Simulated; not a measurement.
# BaP2Be2, LDA with spin-orbit coupling: a self-consistent calculation at fixed positions

Program: an electronic-structure code (development build), plane waves with its own PAW datasets. The cell is a known structure type with other elements put in, then strained and with its atoms displaced. It was generated, and needn't be a real material.

## Input

Lengths are in Å, energies in eV and positions fractional. Keys for the starting density, mixing and convergence are left out.

```yaml
crystal:
  lattice:
    - [0.002202, 3.932488, -0.008878]
    - [3.8178, 0.002202, -0.035924]
    - [1.968114, 1.981707, -6.276259]
  atoms:
    - { symbol: Ba, position: [0.057168, 0.01125, 0.998279] }
    - { symbol: P, position: [0.35299, 0.353234, 0.283247] }
    - { symbol: P, position: [0.633996, 0.636331, 0.73293] }
    - { symbol: Be, position: [0.731716, 0.265794, 0.504824] }
    - { symbol: Be, position: [0.24168, 0.754402, 0.510845] }
kpoints:
  mp_grid: { grid: [5, 5, 3], shift: [0.5, 0.0, 0.0] }
magnetization:
  noncollinear: true
  spin_orbit: true
scf:
  occupations: { method: fermi_dirac }
hamiltonian:
  pseudopotentials: { kind: paw_fr }
  xc: lda
basis:
  ecutwfc: 420
```

## Result

- Free energy: -7415.6690 eV per cell, -1483.1338 eV per atom (its zero depends on the PAW datasets)
- Energy extrapolated to zero smearing: -7415.6653 eV per cell
- Valence electrons: 24
- k-points at the start of the run: 38
- Spin: spinor wavefunctions, with every site's spin moment under 0.01 μB

Electrons near each atom are the smooth valence density's integral over a sphere (radii in Å: Ba 1.40, P 1.39, Be 1.31). The spheres may overlap, only waves up to 11 Å⁻¹ are summed, and the values aren't ionic charges.

| Atom | Electrons |
|---|---|
| Ba 1 | 7.42 |
| P 2 | 4.54 |
| P 3 | 4.57 |
| Be 4 | 1.71 |
| Be 5 | 1.72 |

Long-wave Fourier components of the smooth valence density, as its integral over the cell times exp(-iG·r), in electrons:

| h k l | d, Å | Re | Im |
|---|---|---|---|
| 0 0 1 | 6.253 | 3.28 | 0.29 |
| 1 0 1 | 3.756 | 1.01 | -1.64 |
| 1 0 0 | 3.747 | 1.00 | -1.87 |
| 0 1 1 | 3.670 | 1.19 | -0.23 |
| 0 1 0 | 3.632 | 1.29 | -0.44 |
| 0 0 2 | 3.127 | 0.99 | 0.37 |
| 1 0 2 | 2.867 | 5.67 | -1.22 |
| 1 0 -1 | 2.854 | 5.69 | -0.86 |
| 0 1 2 | 2.842 | 5.75 | -0.33 |
| 0 1 -1 | 2.789 | 5.57 | -0.01 |
| 1 1 1 | 2.740 | 4.76 | -1.03 |
| 1 -1 0 | 2.738 | 4.89 | -0.90 |
| 1 1 2 | 2.526 | 2.46 | -0.95 |
| 1 -1 -1 | 2.517 | 2.43 | -0.58 |

This state isn't known to be the ground state.
